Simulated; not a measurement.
# Fe2O4, a composed functional: a self-consistent calculation at fixed positions

Program: an electronic-structure code (development build), plane waves with its own PAW datasets. The cell is a known structure type with other elements put in, then strained and with its atoms displaced. It was generated, and needn't be a real material.

## Input

Lengths are in Å, energies in eV and positions fractional. Keys for the starting density, mixing and convergence are left out.

```yaml
crystal:
  lattice:
    - [4.400681, -0.040663, -0.083731]
    - [-0.040663, 4.397945, -0.027345]
    - [-0.05467, -0.017854, 2.882413]
  atoms:
    - { symbol: Fe, position: [0.992988, 0.998852, 0.990283], spin: 4.0 }
    - { symbol: Fe, position: [0.494498, 0.511385, 0.533114], spin: 4.0 }
    - { symbol: O, position: [0.296988, 0.302874, 0.983855] }
    - { symbol: O, position: [0.197051, 0.801859, 0.488571] }
    - { symbol: O, position: [0.703818, 0.696081, 0.989533] }
    - { symbol: O, position: [0.816708, 0.192821, 0.485824] }
kpoints:
  mp_grid: { grid: [4, 4, 6], shift: [0, 0, 0] }
magnetization:
  spin_polarized: true
scf:
  occupations: { method: fermi_dirac }
hamiltonian:
  pseudopotentials: { kind: paw }
  xc:
    exchange: pbe
    correlation: pbe
    exx: { coeff: 0.317, omega: 0.181 }
basis:
  ecutwfc: 420
```

## Result

- Free energy: -11222.4915 eV per cell, -1870.4153 eV per atom (its zero depends on the PAW datasets)
- Energy extrapolated to zero smearing: -11222.4820 eV per cell
- Valence electrons: 56
- k-points at the start of the run: 52
- Spin: collinear
- Total spin moment of the cell: about 8.0 μB

Electrons near each atom are the smooth valence density's integral over a sphere (radii in Å: Fe 1.40, O 0.95). The spheres may overlap, only waves up to 11 Å⁻¹ are summed, and the values aren't ionic charges. The spin moments are the program's own, from other spheres that don't overlap.

| Atom | Electrons | Spin moment, μB |
|---|---|---|
| Fe 1 | 17.00 | 3.44 |
| Fe 2 | 16.76 | 3.53 |
| O 3 | 5.77 | 0.04 |
| O 4 | 5.77 | 0.02 |
| O 5 | 5.84 | 0.10 |
| O 6 | 5.76 | 0.04 |

Long-wave Fourier components of the smooth valence density, as its integral over the cell times exp(-iG·r), in electrons:

| h k l | d, Å | Re | Im |
|---|---|---|---|
| 1 0 0 | 4.398 | 0.81 | -0.05 |
| 0 1 0 | 4.397 | 0.09 | 1.07 |
| 1 -1 0 | 3.139 | 24.8 | 1.99 |
| 1 1 0 | 3.081 | 24.0 | -0.08 |
| 0 0 1 | 2.881 | 0.20 | 2.95 |
| 1 0 -1 | 2.453 | 14.0 | 2.75 |
| 0 1 -1 | 2.424 | 14.2 | 1.18 |
| 0 1 1 | 2.396 | 13.9 | -2.44 |
| 1 0 1 | 2.369 | 14.2 | -0.89 |
| 2 0 0 | 2.199 | 7.35 | 1.87 |
| 0 2 0 | 2.199 | 7.35 | -1.39 |
| 1 1 -1 | 2.143 | -11.8 | -0.42 |
| 1 -1 -1 | 2.142 | 12.0 | -4.29 |
| 1 -1 1 | 2.104 | 11.4 | 2.37 |

This state isn't known to be the ground state.
